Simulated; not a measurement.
# Al2O2Cl2Ge2I4, BLYP: a self-consistent calculation at fixed positions

Program: an electronic-structure code (development build), plane waves with its own PAW datasets. The cell is a stack of two films. It was generated, and needn't be a real material.

## Input

Lengths are in Å, energies in eV and positions fractional. Keys for the starting density, mixing and convergence are left out.

```yaml
crystal:
  lattice:
    - [7.585449, -0.011324, 0.114145]
    - [0.005786, -3.838309, 0.019892]
    - [0.162046, -0.055267, 10.582331]
  atoms:
    - { symbol: Al, position: [0.785315, 0.877964, 0.243401] }
    - { symbol: Al, position: [0.743136, 0.359169, 0.059068] }
    - { symbol: O, position: [0.736942, 0.826297, 0.062204] }
    - { symbol: O, position: [0.739665, 0.350508, 0.252544] }
    - { symbol: Cl, position: [0.071089, 0.836614, 0.173978] }
    - { symbol: Cl, position: [0.493124, 0.358666, 0.153985] }
    - { symbol: Ge, position: [0.028, 0.558752, 0.495364] }
    - { symbol: Ge, position: [0.061541, 0.067689, 0.792887] }
    - { symbol: I, position: [0.321412, 0.042143, 0.574814] }
    - { symbol: I, position: [0.291795, 0.577742, 0.888924] }
    - { symbol: I, position: [0.809479, 0.069313, 0.572026] }
    - { symbol: I, position: [0.783251, 0.587293, 0.880711] }
kpoints:
  mp_grid: { grid: [3, 5, 2], shift: [0.5, 0.0, 0.5] }
magnetization:
  spin_polarized: false
scf:
  occupations: { method: gaussian, width: 0.2884 }
  lower_state_search: "off"
hamiltonian:
  pseudopotentials: { kind: paw }
  xc: blyp
basis:
  ecutwfc: 420
```

## Result

- Free energy: -43121.4125 eV per cell, -3593.4510 eV per atom (its zero depends on the PAW datasets)
- Energy extrapolated to zero smearing: -43121.3534 eV per cell
- Valence electrons: 128
- k-points at the start of the run: 15
- Spin: not polarised

Electrons near each atom are the smooth valence density's integral over a sphere (radii in Å: Al 1.40, O 0.95, Cl 1.28, Ge 1.40, I 1.40). The spheres may overlap, only waves up to 11 Å⁻¹ are summed, and the values aren't ionic charges.

| Atom | Electrons |
|---|---|
| Al 1 | 2.60 |
| Al 2 | 3.64 |
| O 3 | 5.87 |
| O 4 | 5.72 |
| Cl 5 | 6.22 |
| Cl 6 | 6.34 |
| Ge 7 | 12.64 |
| Ge 8 | 12.63 |
| I 9 | 15.10 |
| I 10 | 15.10 |
| I 11 | 15.20 |
| I 12 | 15.47 |

Long-wave Fourier components of the smooth valence density, as its integral over the cell times exp(-iG·r), in electrons:

| h k l | d, Å | Re | Im |
|---|---|---|---|
| 0 0 1 | 10.578 | 0.18 | 25.3 |
| 1 0 0 | 7.583 | 21.7 | 6.11 |
| 1 0 1 | 6.253 | 1.15 | 15.9 |
| 1 0 -1 | 6.076 | -21.9 | -4.31 |
| 0 0 2 | 5.289 | 14.7 | -2.67 |
| 1 0 2 | 4.401 | 4.64 | 8.24 |
| 1 0 -2 | 4.278 | -4.31 | -7.01 |
| 0 1 0 | 3.838 | 0.13 | 3.73 |
| 2 0 0 | 3.791 | -24.1 | 13.0 |
| 0 1 1 | 3.620 | -22.5 | 22.1 |
| 2 0 1 | 3.604 | -21.6 | -20.0 |
| 0 1 -1 | 3.596 | -19.8 | 6.46 |
| 2 0 -1 | 3.535 | 0.13 | 4.18 |
| 0 0 3 | 3.526 | -41.3 | 33.1 |

This state isn't known to be the ground state.
